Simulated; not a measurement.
# Ge2Cd2Ba, PBE: a self-consistent calculation at fixed positions

Program: an electronic-structure code (development build), plane waves with its own PAW datasets. The cell is a crystal's, with a point defect. It was generated, and needn't be a real material.

## Input

Lengths are in Å, energies in eV and positions fractional. Keys for the starting density, mixing and convergence are left out.

```yaml
crystal:
  lattice:
    - [-0.001398, 4.816759, -0.015021]
    - [4.791369, -0.001398, -0.011735]
    - [2.409335, 2.426048, -5.937885]
  atoms:
    - { symbol: Ge, position: [0.402251, 0.424932, 0.21191] }
    - { symbol: Cd, position: [0.584016, 0.620356, 0.777211] }
    - { symbol: Ge, position: [0.750163, 0.20706, 0.501808] }
    - { symbol: Cd, position: [0.276045, 0.724449, 0.505599] }
    - { symbol: Ba, position: [0.963961, 0.0068, 0.992553] }
kpoints:
  mp_grid: { grid: [4, 4, 3], shift: [0.0, 0.5, 0.0] }
magnetization:
  spin_polarized: false
scf:
  occupations: { method: fermi_dirac }
  lower_state_search: "off"
hamiltonian:
  pseudopotentials: { kind: paw }
  xc: pbe
basis:
  ecutwfc: 420
```

## Result

- Free energy: -31049.4828 eV per cell, -6209.8966 eV per atom (its zero depends on the PAW datasets)
- Energy extrapolated to zero smearing: -31049.4531 eV per cell
- Valence electrons: 78
- k-points at the start of the run: 24
- Spin: not polarised

Electrons near each atom are the smooth valence density's integral over a sphere (radii in Å: Ge 1.40, Cd 1.40, Ba 1.40). The spheres may overlap, only waves up to 11 Å⁻¹ are summed, and the values aren't ionic charges.

| Atom | Electrons |
|---|---|
| Ge 1 | 12.77 |
| Cd 2 | 18.89 |
| Ge 3 | 12.62 |
| Cd 4 | 18.74 |
| Ba 5 | 7.36 |

Long-wave Fourier components of the smooth valence density, as its integral over the cell times exp(-iG·r), in electrons:

| h k l | d, Å | Re | Im |
|---|---|---|---|
| 0 0 1 | 5.924 | -17.1 | 6.51 |
| 1 0 1 | 4.472 | -10.6 | 1.19 |
| 1 0 0 | 4.452 | -20.7 | -1.77 |
| 0 1 1 | 4.449 | -15.8 | -6.22 |
| 0 1 0 | 4.434 | -16.1 | 10.8 |
| 1 -1 0 | 3.398 | 4.63 | 13.3 |
| 1 1 1 | 3.396 | 3.92 | -1.95 |
| 1 0 2 | 3.063 | 13.7 | -4.09 |
| 0 1 2 | 3.055 | 16.5 | 0.10 |
| 1 0 -1 | 3.045 | 13.5 | 8.02 |
| 0 1 -1 | 3.040 | 13.2 | -2.43 |
| 0 0 2 | 2.962 | 4.99 | -0.84 |
| 1 1 2 | 2.956 | 26.3 | 5.94 |
| 1 -1 1 | 2.949 | 27.5 | -1.93 |

This state isn't known to be the ground state.
